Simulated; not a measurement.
# Na4Be4H11, r2SCAN: a self-consistent calculation at fixed positions

Program: an electronic-structure code (development build), plane waves with its own PAW datasets. The cell is a crystal's, with a point defect. It was generated, and needn't be a real material.

## Input

Lengths are in Å, energies in eV and positions fractional. Keys for the starting density, mixing and convergence are left out.

```yaml
crystal:
  lattice:
    - [6.585329, 3.342748, -0.099012]
    - [0.059367, 6.566762, -0.080588]
    - [-0.029359, -0.040294, 3.224746]
  atoms:
    - { symbol: Na, position: [0.245551, 0.131191, 0.475321] }
    - { symbol: Na, position: [0.250873, 0.613691, 0.507034] }
    - { symbol: Na, position: [0.765025, 0.361091, 0.483208] }
    - { symbol: Na, position: [0.75817, 0.875534, 0.522945] }
    - { symbol: Be, position: [0.000186, 0.991946, 0.035792] }
    - { symbol: Be, position: [0.997617, 0.509528, 0.000712] }
    - { symbol: Be, position: [0.496062, 0.268619, 0.005726] }
    - { symbol: Be, position: [0.515901, 0.742886, 0.007198] }
    - { symbol: H, position: [0.998577, 0.015029, 0.498033] }
    - { symbol: H, position: [0.999816, 0.510594, 0.486715] }
    - { symbol: H, position: [0.498584, 0.253716, 0.495295] }
    - { symbol: H, position: [0.498258, 0.752484, 0.50109] }
    - { symbol: H, position: [0.248421, 0.378856, 0.994262] }
    - { symbol: H, position: [0.749255, 0.11133, 0.000671] }
    - { symbol: H, position: [0.744193, 0.642753, 0.032246] }
    - { symbol: H, position: [0.994522, 0.255433, 0.995145] }
    - { symbol: H, position: [0.001431, 0.749515, 0.001917] }
    - { symbol: H, position: [0.486147, 0.002199, 0.960405] }
    - { symbol: H, position: [0.509631, 0.493922, 0.978112] }
kpoints:
  mp_grid: { grid: [3, 3, 6], shift: [0.5, 0.5, 0.5] }
magnetization:
  spin_polarized: false
scf:
  occupations: { method: cold, width: 0.0277 }
  lower_state_search: "off"
hamiltonian:
  pseudopotentials: { kind: paw }
  xc: r2scan
total_charge: 1
basis:
  ecutwfc: 500
```

## Result

- Free energy: -6509.3664 eV per cell, -342.5982 eV per atom (its zero depends on the PAW datasets)
- Energy extrapolated to zero smearing: -6509.3664 eV per cell
- Valence electrons: 54
- k-points at the start of the run: 27
- Spin: not polarised

Electrons near each atom are the smooth valence density's integral over a sphere (radii in Å: Na 1.40, Be 1.31, H 0.66). The spheres may overlap, only waves up to 11 Å⁻¹ are summed, and the values aren't ionic charges.

| Atom | Electrons |
|---|---|
| Na 1 | 8.43 |
| Na 2 | 8.46 |
| Na 3 | 8.46 |
| Na 4 | 8.47 |
| Be 5 | 2.02 |
| Be 6 | 2.14 |
| Be 7 | 2.13 |
| Be 8 | 2.09 |
| H 9 | 0.72 |
| H 10 | 0.73 |
| H 11 | 0.72 |
| H 12 | 0.71 |
| H 13 | 0.72 |
| H 14 | 0.70 |
| H 15 | 0.73 |
| H 16 | 0.70 |
| H 17 | 0.73 |
| H 18 | 0.69 |
| H 19 | 0.72 |

Long-wave Fourier components of the smooth valence density, as its integral over the cell times exp(-iG·r), in electrons:

| h k l | d, Å | Re | Im |
|---|---|---|---|
| 1 0 0 | 6.554 | 1.33 | 1.09 |
| 1 1 0 | 5.912 | -0.97 | 1.56 |
| 0 1 0 | 5.828 | -0.95 | -1.66 |
| 2 1 0 | 3.667 | 0.89 | 1.14 |
| 1 -1 0 | 3.608 | 1.08 | 2.10 |
| 1 2 0 | 3.282 | -22.7 | -1.32 |
| 2 0 0 | 3.277 | -20.8 | 1.69 |
| 0 0 1 | 3.224 | -22.6 | -0.68 |
| 2 2 0 | 2.956 | -1.63 | 0.90 |
| 0 2 0 | 2.914 | -0.67 | -0.81 |
| 1 0 -1 | 2.913 | -0.32 | 1.36 |
| 1 0 1 | 2.873 | -1.89 | 0.46 |
| 1 1 -1 | 2.867 | 1.60 | 0.31 |
| 0 1 -1 | 2.838 | 1.54 | 0.17 |

This state isn't known to be the ground state.
